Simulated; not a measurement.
# Pt2CdI2, PBE0: a self-consistent calculation at fixed positions

Program: an electronic-structure code (development build), plane waves with its own PAW datasets. The cell is a known structure type with other elements put in, then strained and with its atoms displaced. It was generated, and needn't be a real material.

## Input

Lengths are in Å, energies in eV and positions fractional. Keys for the starting density, mixing and convergence are left out.

```yaml
crystal:
  lattice:
    - [-2.595056, 3.226691, 5.031089]
    - [5.058634, 0.015158, -0.075043]
    - [2.614787, 3.236166, -5.027418]
  atoms:
    - { symbol: Pt, position: [0.623318, 0.494605, 0.698596] }
    - { symbol: Pt, position: [0.269894, 0.500836, 0.258231] }
    - { symbol: Cd, position: [0.039633, 0.995265, 0.038188] }
    - { symbol: I, position: [0.657041, 0.195061, 0.269505] }
    - { symbol: I, position: [0.311368, 0.769424, 0.652061] }
kpoints:
  mp_grid: { grid: [2, 3, 2], shift: [0, 0, 0] }
magnetization:
  spin_polarized: false
scf:
  occupations: { method: fermi_dirac }
hamiltonian:
  pseudopotentials: { kind: paw }
  xc: pbe0
basis:
  ecutwfc: 420
```

## Result

The hybrid ran on the mesh above. Its free energy and density were then corrected to a 4×4×4 mesh, by adding the change that a PBE run showed between the two meshes.

- Free energy: -48331.9198 eV per cell, -9666.3840 eV per atom (its zero depends on the PAW datasets)
- Valence electrons: 90
- k-points at the start of the run: 8
- Spin: not polarised

Electrons near each atom are the smooth valence density's integral over a sphere (radii in Å: Pt 1.40, Cd 1.40, I 1.40). The spheres may overlap, only waves up to 11 Å⁻¹ are summed, and the values aren't ionic charges.

| Atom | Electrons |
|---|---|
| Pt 1 | 16.71 |
| Pt 2 | 16.72 |
| Cd 3 | 18.45 |
| I 4 | 14.92 |
| I 5 | 14.96 |

Long-wave Fourier components of the smooth valence density, as its integral over the cell times exp(-iG·r), in electrons:

| h k l | d, Å | Re | Im |
|---|---|---|---|
| 1 0 0 | 5.428 | -9.21 | -10.1 |
| 0 0 1 | 5.421 | 1.26 | -7.46 |
| 1 0 -1 | 4.990 | 27.0 | 8.16 |
| 1 -1 -1 | 4.566 | 3.98 | -9.74 |
| 0 1 0 | 4.457 | -6.06 | 0.76 |
| 0 1 1 | 3.994 | -2.21 | -11.0 |
| 1 -1 0 | 3.971 | 2.00 | -0.35 |
| 1 0 1 | 3.231 | 15.8 | -7.92 |
| 1 -1 -2 | 3.154 | 22.1 | -2.89 |
| 2 -1 -1 | 3.145 | 35.5 | 1.97 |
| 1 1 0 | 3.084 | 38.1 | 3.87 |
| 0 1 -1 | 3.071 | 33.6 | 0.93 |
| 2 0 -1 | 2.959 | 19.9 | -11.8 |
| 1 0 -2 | 2.956 | 32.1 | -4.02 |

This state isn't known to be the ground state.
